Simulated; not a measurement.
# Se2CaK, a composed functional: a self-consistent calculation at fixed positions

Program: an electronic-structure code (development build), plane waves with its own PAW datasets. The cell is a known structure type with other elements put in, then strained and with its atoms displaced. It was generated, and needn't be a real material.

## Input

Lengths are in Å, energies in eV and positions fractional. Keys for the starting density, mixing and convergence are left out.

```yaml
crystal:
  lattice:
    - [4.027734, 0.132202, 0.053851]
    - [-1.899376, 3.461977, -0.098234]
    - [-1.875587, 0.956844, 7.973694]
  atoms:
    - { symbol: Se, position: [0.196728, 0.768534, 0.684204] }
    - { symbol: Se, position: [0.775487, 0.262001, 0.317206] }
    - { symbol: Ca, position: [0.541805, 0.482427, 0.547036] }
    - { symbol: K, position: [0.0571, 0.027631, 0.035897] }
kpoints:
  mp_grid: { grid: [3, 3, 1], shift: [0, 0, 0] }
magnetization:
  spin_polarized: false
scf:
  occupations: { method: fermi_dirac }
hamiltonian:
  pseudopotentials: { kind: paw }
  xc:
    exchange: pbe
    correlation: pbe
    exx: { coeff: 0.227, omega: 0.13 }
basis:
  ecutwfc: 420
```

## Result

The hybrid ran on the mesh above. Its free energy and density were then corrected to a 5×5×3 mesh, by adding the change that a PBE run showed between the two meshes.

- Free energy: -14300.9955 eV per cell, -3575.2489 eV per atom (its zero depends on the PAW datasets)
- Valence electrons: 51
- k-points at the start of the run: 5
- Spin: not polarised

Electrons near each atom are the smooth valence density's integral over a sphere (radii in Å: Se 1.40, Ca 1.40, K 1.40). The spheres may overlap, only waves up to 11 Å⁻¹ are summed, and the values aren't ionic charges.

| Atom | Electrons |
|---|---|
| Se 1 | 15.18 |
| Se 2 | 14.92 |
| Ca 3 | 8.75 |
| K 4 | 7.85 |

Long-wave Fourier components of the smooth valence density, as its integral over the cell times exp(-iG·r), in electrons:

| h k l | d, Å | Re | Im |
|---|---|---|---|
| 0 0 1 | 8.017 | -13.1 | 0.90 |
| 0 0 2 | 4.009 | -5.95 | -6.48 |
| 1 0 0 | 3.557 | 5.19 | 0.07 |
| 0 1 0 | 3.504 | -0.14 | -1.69 |
| 1 0 -1 | 3.440 | -11.4 | -2.68 |
| 1 -1 -1 | 3.343 | 2.87 | 1.43 |
| 0 1 1 | 3.342 | -10.4 | -1.14 |
| 1 -1 0 | 3.306 | -11.0 | -7.35 |
| 0 1 -1 | 3.093 | 30.6 | 0.66 |
| 1 0 1 | 3.091 | 26.7 | -4.38 |
| 1 -1 -2 | 2.904 | 27.7 | 5.83 |
| 1 0 -2 | 2.874 | 11.3 | -0.13 |
| 1 -1 1 | 2.832 | 13.2 | 3.79 |
| 0 1 2 | 2.788 | 14.1 | -1.90 |

This state isn't known to be the ground state.
